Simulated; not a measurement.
# O, a composed functional: a self-consistent calculation at fixed positions

Program: an electronic-structure code (development build), plane waves with its own PAW datasets. The system is an isolated atom, molecule or cluster in a periodic box.

## Input

Lengths are in Å, energies in eV and positions fractional. Keys for the starting density, mixing and convergence are left out.

```yaml
crystal:
  lattice:
    - [8.329857, 0.0, 0.0]
    - [0.0, 9.822932, 0.0]
    - [0.0, 0.0, 11.087814]
  atoms:
    - { symbol: O, position: [0.085042, 0.232096, 0.423834] }
kpoints:
  mp_grid: { grid: [1, 1, 1], shift: [0.0, 0.0, 0.0] }
magnetization:
  spin_polarized: false
scf:
  occupations: { method: fermi_dirac }
  lower_state_search: "off"
hamiltonian:
  pseudopotentials: { kind: paw }
  xc: { exchange: r2scan, correlation: pbesol }
basis:
  ecutwfc: 500
```

## Result

- Free energy: -561.6391 eV per cell, -561.6391 eV per atom (its zero depends on the PAW datasets)
- Energy extrapolated to zero smearing: -561.4481 eV per cell
- Valence electrons: 6
- k-points at the start of the run: 1
- Spin: not polarised

Electrons near each atom are the smooth valence density's integral over a sphere (radii in Å: O 0.95). The spheres may overlap, only waves up to 11 Å⁻¹ are summed, and the values aren't ionic charges.

| Atom | Electrons |
|---|---|
| O 1 | 5.03 |

Long-wave Fourier components of the smooth valence density, as its integral over the cell times exp(-iG·r), in electrons:

| h k l | d, Å | Re | Im |
|---|---|---|---|
| 0 0 1 | 11.088 | -5.18 | -2.69 |
| 0 1 0 | 9.823 | 0.65 | -5.75 |
| 1 0 0 | 8.330 | 4.91 | -2.91 |
| 0 1 1 | 7.353 | -3.14 | 4.67 |
| 0 1 -1 | 7.353 | 2.01 | 5.25 |
| 1 0 1 | 6.660 | -5.54 | 0.31 |
| 1 0 -1 | 6.660 | -2.94 | 4.71 |
| 1 1 0 | 6.353 | -2.26 | -5.03 |
| 1 -1 0 | 6.353 | 3.32 | 4.40 |
| 0 0 2 | 5.544 | 3.09 | 4.39 |
| 1 1 1 | 5.512 | -0.30 | 5.36 |
| 1 1 -1 | 5.512 | 4.20 | 3.33 |
| 1 -1 1 | 5.512 | -0.90 | -5.28 |
| 1 -1 -1 | 5.512 | -4.84 | -2.31 |

This state isn't known to be the ground state.
